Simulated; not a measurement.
# F5TlCs3, PBE: a self-consistent calculation at fixed positions

Program: an electronic-structure code (development build), plane waves with its own PAW datasets. The cell is a crystal's, with a point defect. It was generated, and needn't be a real material.

## Input

Lengths are in Å, energies in eV and positions fractional. Keys for the starting density, mixing and convergence are left out.

```yaml
crystal:
  lattice:
    - [0.007087, 6.427488, 0.096793]
    - [6.550971, 0.007087, 0.089644]
    - [3.215394, 3.148577, -4.762547]
  atoms:
    - { symbol: F, position: [0.312223, 0.010472, 0.975343] }
    - { symbol: F, position: [0.994717, 0.711381, 0.00106] }
    - { symbol: F, position: [0.722627, 0.01255, 0.981783] }
    - { symbol: Tl, position: [0.015093, 0.999401, 0.989078] }
    - { symbol: F, position: [0.210932, 0.200918, 0.588074] }
    - { symbol: F, position: [0.799949, 0.782171, 0.407641] }
    - { symbol: Cs, position: [0.496204, 0.50128, 0.001846] }
    - { symbol: Cs, position: [0.730376, 0.250108, 0.508832] }
    - { symbol: Cs, position: [0.250463, 0.742548, 0.48859] }
kpoints:
  mp_grid: { grid: [4, 4, 4], shift: [0.0, 0.5, 0.0] }
magnetization:
  spin_polarized: true
scf:
  occupations: { method: fermi_dirac }
hamiltonian:
  pseudopotentials: { kind: paw }
  xc: pbe
total_charge: -1
basis:
  ecutwfc: 420
```

## Result

- Free energy: -32490.0347 eV per cell, -3610.0039 eV per atom (its zero depends on the PAW datasets)
- Energy extrapolated to zero smearing: -32490.0218 eV per cell
- Valence electrons: 76
- k-points at the start of the run: 32
- Spin: collinear, with every site's spin moment under 0.01 μB

Electrons near each atom are the smooth valence density's integral over a sphere (radii in Å: F 0.96, Tl 1.40, Cs 1.40). The spheres may overlap, only waves up to 11 Å⁻¹ are summed, and the values aren't ionic charges.

| Atom | Electrons |
|---|---|
| F 1 | 6.85 |
| F 2 | 6.85 |
| F 3 | 6.82 |
| Tl 4 | 12.63 |
| F 5 | 6.79 |
| F 6 | 6.75 |
| Cs 7 | 6.74 |
| Cs 8 | 6.77 |
| Cs 9 | 6.75 |

Long-wave Fourier components of the smooth valence density, as its integral over the cell times exp(-iG·r), in electrons:

| h k l | d, Å | Re | Im |
|---|---|---|---|
| 0 1 0 | 5.497 | 18.9 | 5.41 |
| 1 0 0 | 5.431 | 10.2 | -0.62 |
| 0 1 1 | 5.363 | 20.9 | 8.09 |
| 1 0 1 | 5.287 | 11.3 | -0.39 |
| 0 0 1 | 4.853 | 12.8 | 2.03 |
| 1 1 1 | 4.590 | 12.0 | 5.35 |
| 1 -1 0 | 4.583 | 11.9 | -8.17 |
| 1 1 0 | 3.403 | 4.02 | 5.80 |
| 1 -1 -1 | 3.335 | 3.99 | -4.78 |
| 1 -1 1 | 3.329 | 4.15 | -4.86 |
| 0 2 1 | 3.275 | 35.8 | -0.60 |
| 1 1 2 | 3.271 | 4.18 | 5.71 |
| 2 0 1 | 3.213 | 25.1 | 0.60 |
| 0 1 -1 | 2.932 | 5.04 | 2.22 |

This state isn't known to be the ground state.
